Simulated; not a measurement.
# SeSc, HSE06 with spin-orbit coupling: a self-consistent calculation at fixed positions

Program: an electronic-structure code (development build), plane waves with its own PAW datasets. The cell is strained, with displaced atoms. It was generated, and needn't be a real material.

## Input

Lengths are in Å, energies in eV and positions fractional. Keys for the starting density, mixing and convergence are left out.

```yaml
crystal:
  lattice:
    - [0.115179, 2.676515, 2.83875]
    - [2.651276, 0.126134, 2.827795]
    - [2.748666, 2.762951, 0.028744]
  atoms:
    - { symbol: Se, position: [0.49791, 0.479834, 0.475579] }
    - { symbol: Sc, position: [0.968675, 0.048894, 0.06375] }
kpoints:
  mp_grid: { grid: [4, 4, 3], shift: [0, 0, 0] }
magnetization:
  noncollinear: true
  spin_orbit: true
scf:
  occupations: { method: fermi_dirac }
hamiltonian:
  pseudopotentials: { kind: paw_fr }
  xc: hse06
basis:
  ecutwfc: 420
```

## Result

The hybrid ran on the mesh above. Its free energy and density were then corrected to a 6×6×6 mesh, by adding the change that a PBE run showed between the two meshes.

- Free energy: -7607.8137 eV per cell, -3803.9068 eV per atom (its zero depends on the PAW datasets)
- Valence electrons: 27
- k-points at the start of the run: 26
- Spin: spinor wavefunctions, with every site's spin moment under 0.01 μB

Electrons near each atom are the smooth valence density's integral over a sphere (radii in Å: Se 1.40, Sc 1.40). The spheres may overlap, only waves up to 11 Å⁻¹ are summed, and the values aren't ionic charges.

| Atom | Electrons |
|---|---|
| Se 1 | 15.45 |
| Sc 2 | 9.82 |

Long-wave Fourier components of the smooth valence density, as the integral over the cell of the density times exp(-iG·r), in electrons:

| h k l | d, Å | Re | Im |
|---|---|---|---|
| 1 1 1 | 3.228 | -5.11 | -6.67 |
| 0 0 1 | 3.184 | -5.13 | -4.38 |
| 1 0 0 | 3.040 | -4.80 | 1.11 |
| 0 1 0 | 3.024 | -4.86 | -3.35 |
| 1 1 0 | 2.819 | 16.3 | 0.78 |
| 1 0 1 | 2.650 | 15.3 | 0.50 |
| 0 1 1 | 2.636 | 13.7 | -0.88 |
| 1 1 2 | 1.948 | 9.21 | 0.21 |
| 2 1 1 | 1.944 | 11.0 | 1.07 |
| 1 2 1 | 1.931 | 9.50 | 0.26 |
| 1 0 -1 | 1.920 | 10.5 | 1.08 |
| 0 1 -1 | 1.917 | 11.3 | 0.15 |
| 1 -1 0 | 1.798 | 9.86 | 0.84 |
| 2 2 1 | 1.702 | -3.29 | -4.65 |

This state isn't known to be the ground state.
